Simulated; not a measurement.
# BeO4, B3LYP5: a self-consistent calculation at fixed positions

Program: an electronic-structure code (development build), plane waves with its own PAW datasets. The system is an isolated atom, molecule or cluster in a periodic box.

## Input

Lengths are in Å, energies in eV and positions fractional. Keys for the starting density, mixing and convergence are left out.

```yaml
crystal:
  lattice:
    - [10.450788, 0.0, 0.0]
    - [0.0, 10.658141, 0.0]
    - [0.0, 0.0, 10.693447]
  atoms:
    - { symbol: Be, position: [0.50557226, 0.522896618, 0.468194377], spin: 0.2 }
    - { symbol: O, position: [0.470056429, 0.400469365, 0.404448703], spin: 0.2 }
    - { symbol: O, position: [0.539414378, 0.497076812, 0.601849199], spin: 0.2 }
    - { symbol: O, position: [0.385834415, 0.599530635, 0.467371754], spin: 0.2 }
    - { symbol: O, position: [0.614165585, 0.583917619, 0.398150801], spin: 0.2 }
kpoints:
  mp_grid: { grid: [1, 1, 1], shift: [0, 0, 0] }
magnetization:
  spin_polarized: true
scf:
  occupations: { method: methfessel_paxton, width: 0.0172 }
hamiltonian:
  pseudopotentials: { kind: paw }
  xc: b3lyp5
basis:
  ecutwfc: 420
total_charge: 1
```

## Result

- Free energy: -2344.7184 eV per cell, -468.9437 eV per atom (its zero depends on the PAW datasets)
- Valence electrons: 25
- k-points at the start of the run: 1
- Spin: collinear
- Total spin moment of the cell: about 7.0 μB

Electrons near each atom are the smooth valence density's integral over a sphere (radii in Å: Be 1.31, O 0.95). The spheres may overlap, only waves up to 11 Å⁻¹ are summed, and the values aren't ionic charges. The spin moments are the program's own, from other spheres that don't overlap.

| Atom | Electrons | Spin moment, μB |
|---|---|---|
| Be 1 | 6.42 | -0.03 |
| O 2 | 5.21 | 1.20 |
| O 3 | 5.16 | 1.28 |
| O 4 | 5.22 | 1.19 |
| O 5 | 5.16 | 1.27 |

Long-wave Fourier components of the smooth valence density, as its integral over the cell times exp(-iG·r), in electrons:

| h k l | d, Å | Re | Im |
|---|---|---|---|
| 0 0 1 | 10.693 | -20.9 | -4.73 |
| 0 1 0 | 10.658 | -21.3 | 2.93 |
| 1 0 0 | 10.451 | -21.1 | 0.29 |
| 0 1 1 | 7.549 | 18.3 | 0.50 |
| 0 1 -1 | 7.549 | 17.2 | -6.15 |
| 1 0 1 | 7.474 | 17.6 | 3.97 |
| 1 0 -1 | 7.474 | 17.5 | -3.04 |
| 1 1 0 | 7.462 | 17.8 | -2.10 |
| 1 -1 0 | 7.462 | 18.4 | 0.71 |
| 1 1 1 | 6.119 | -15.1 | 0.14 |
| 1 1 -1 | 6.119 | -15.2 | 2.82 |
| 1 -1 1 | 6.119 | -14.8 | -4.83 |
| 1 -1 -1 | 6.119 | -14.8 | 1.86 |
| 0 0 2 | 5.347 | 10.8 | 7.60 |

This state isn't known to be the ground state.
